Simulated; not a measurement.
# Pb4Ba12O4, r2SCAN: a self-consistent calculation at fixed positions

Program: an electronic-structure code (development build), plane waves with its own PAW datasets. The cell is disordered. It was generated, and needn't be a real material.

## Input

Lengths are in Å, energies in eV and positions fractional. Keys for the starting density, mixing and convergence are left out.

```yaml
crystal:
  lattice:
    - [8.479587, 1.285631, -0.489688]
    - [-1.714003, 10.699398, -0.243539]
    - [2.532672, 0.189673, 7.51018]
  atoms:
    - { symbol: Pb, position: [0.699043, 0.33003, 0.801943] }
    - { symbol: Pb, position: [0.465308, 0.377996, 0.483386] }
    - { symbol: Pb, position: [0.841487, 0.959785, 0.731671] }
    - { symbol: Pb, position: [0.451651, 0.179949, 0.714922] }
    - { symbol: Ba, position: [0.219054, 0.021857, 0.448142] }
    - { symbol: Ba, position: [0.481152, 0.87821, 0.686874] }
    - { symbol: Ba, position: [0.267189, 0.583532, 0.78432] }
    - { symbol: Ba, position: [0.079856, 0.276827, 0.768581] }
    - { symbol: Ba, position: [0.71044, 0.58576, 0.594393] }
    - { symbol: Ba, position: [0.259684, 0.686202, 0.34901] }
    - { symbol: Ba, position: [0.548275, 0.074533, 0.055318] }
    - { symbol: Ba, position: [0.860453, 0.197475, 0.411325] }
    - { symbol: Ba, position: [0.365209, 0.38532, 0.110782] }
    - { symbol: Ba, position: [0.94317, 0.48417, 0.158243] }
    - { symbol: Ba, position: [0.650497, 0.741081, 0.028044] }
    - { symbol: Ba, position: [0.889123, 0.850028, 0.32716] }
    - { symbol: O, position: [0.859754, 0.022164, 0.081642] }
    - { symbol: O, position: [0.038711, 0.133239, 0.064911] }
    - { symbol: O, position: [0.539262, 0.149144, 0.40208] }
    - { symbol: O, position: [0.999018, 0.445747, 0.528463] }
kpoints:
  mp_grid: { grid: [2, 2, 3], shift: [0.5, 0.0, 0.5] }
magnetization:
  spin_polarized: false
scf:
  occupations: { method: fermi_dirac }
  lower_state_search: "off"
hamiltonian:
  pseudopotentials: { kind: paw }
  xc: r2scan
basis:
  ecutwfc: 500
```

## Result

- Free energy: -121527.5411 eV per cell, -6076.3771 eV per atom (its zero depends on the PAW datasets)
- Energy extrapolated to zero smearing: -121527.2227 eV per cell
- Valence electrons: 200
- k-points at the start of the run: 6
- Spin: not polarised

Electrons near each atom are the smooth valence density's integral over a sphere (radii in Å: Pb 1.40, Ba 1.40, O 0.95). The spheres may overlap, only waves up to 11 Å⁻¹ are summed, and the values aren't ionic charges.

| Atom | Electrons |
|---|---|
| Pb 1 | 12.21 |
| Pb 2 | 12.14 |
| Pb 3 | 12.12 |
| Pb 4 | 12.22 |
| Ba 5 | 7.41 |
| Ba 6 | 7.45 |
| Ba 7 | 7.43 |
| Ba 8 | 7.42 |
| Ba 9 | 7.44 |
| Ba 10 | 7.40 |
| Ba 11 | 7.42 |
| Ba 12 | 7.38 |
| Ba 13 | 7.44 |
| Ba 14 | 7.40 |
| Ba 15 | 7.41 |
| Ba 16 | 7.42 |
| O 17 | 5.39 |
| O 18 | 5.37 |
| O 19 | 5.51 |
| O 20 | 5.45 |

Long-wave Fourier components of the smooth valence density, as its integral over the cell times exp(-iG·r), in electrons:

| h k l | d, Å | Re | Im |
|---|---|---|---|
| 0 1 0 | 10.826 | 5.20 | -31.0 |
| 1 0 0 | 8.283 | -13.8 | 16.9 |
| 0 0 1 | 7.636 | -16.7 | 19.0 |
| 1 1 0 | 6.597 | 2.59 | 22.0 |
| 1 -1 0 | 6.560 | 4.20 | 3.79 |
| 1 0 1 | 6.544 | -2.89 | -7.39 |
| 0 1 -1 | 6.386 | -7.14 | 1.84 |
| 0 1 1 | 6.103 | 17.6 | 3.84 |
| 1 -1 1 | 5.693 | 2.29 | 17.0 |
| 1 1 1 | 5.512 | -4.08 | -3.44 |
| 0 2 0 | 5.413 | 4.30 | 3.51 |
| 1 0 -1 | 4.994 | 14.0 | 21.8 |
| 1 1 -1 | 4.596 | -6.91 | 0.70 |
| 1 2 0 | 4.543 | 6.37 | 3.65 |

This state isn't known to be the ground state.
